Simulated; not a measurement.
# Ta2V4, a composed functional: a self-consistent calculation at fixed positions

Program: an electronic-structure code (development build), plane waves with its own PAW datasets. The cell matches entry 1527465 of the Crystallography Open Database, at 0.979 times its volume per atom.

## Input

Lengths are in Å, energies in eV and positions fractional. Keys for the starting density, mixing and convergence are left out.

```yaml
crystal:
  lattice:
    - [0.0, 3.554523, 3.554523]
    - [3.554523, 0.0, 3.554523]
    - [3.554523, 3.554523, 0.0]
  atoms:
    - { symbol: Ta, position: [0.0, 0.0, 0.0] }
    - { symbol: Ta, position: [0.25, 0.25, 0.25] }
    - { symbol: V, position: [0.625, 0.625, 0.625] }
    - { symbol: V, position: [0.125, 0.625, 0.625] }
    - { symbol: V, position: [0.625, 0.625, 0.125] }
    - { symbol: V, position: [0.625, 0.125, 0.625] }
kpoints:
  mp_grid: { grid: [3, 3, 3], shift: [0, 0, 0] }
magnetization:
  spin_polarized: false
scf:
  occupations: { method: fermi_dirac }
hamiltonian:
  pseudopotentials: { kind: paw }
  xc: { exchange: pbe, correlation: pbe, exx: { coeff: 0.357 } }
basis:
  ecutwfc: 420
```

## Result

The hybrid ran on the mesh above. Its free energy and density were then corrected to a 5×5×5 mesh, by adding the change that a PBE run showed between the two meshes.

- Free energy: -31502.3772 eV per cell, -5250.3962 eV per atom (its zero depends on the PAW datasets)
- Valence electrons: 78
- k-points at the start of the run: 4
- Spin: not polarised

Electrons near each atom are the smooth valence density's integral over a sphere (radii in Å: Ta 1.40, V 1.40). The spheres may overlap, only waves up to 11 Å⁻¹ are summed, and the values aren't ionic charges.

| Atom | Electrons |
|---|---|
| Ta 1 | 11.07 |
| Ta 2 | 11.07 |
| V 3 | 12.63 |
| V 4 | 12.63 |
| V 5 | 12.63 |
| V 6 | 12.63 |

Long-wave Fourier components of the smooth valence density, as its integral over the cell times exp(-iG·r), in electrons:

| h k l | d, Å | Re | Im |
|---|---|---|---|
| 0 1 0 | 4.104 | -5.40 | 5.40 |
| 1 0 0 | 4.104 | -5.40 | 5.40 |
| 1 1 1 | 4.104 | -5.40 | -5.40 |
| 0 0 1 | 4.104 | -5.40 | 5.40 |
| 1 1 2 | 2.513 | 10.0 | 0.00 |
| 1 2 1 | 2.513 | 10.0 | 0.00 |
| 1 -1 0 | 2.513 | 10.0 | 0.00 |
| 2 1 1 | 2.513 | 10.0 | 0.00 |
| 0 1 -1 | 2.513 | 10.0 | 0.00 |
| 1 0 -1 | 2.513 | 10.0 | 0.00 |
| 0 1 2 | 2.143 | 12.4 | 12.4 |
| 0 2 1 | 2.143 | 12.4 | 12.4 |
| 1 0 2 | 2.143 | 12.4 | 12.4 |
| 1 1 -1 | 2.143 | 12.4 | -12.4 |

This state isn't known to be the ground state.
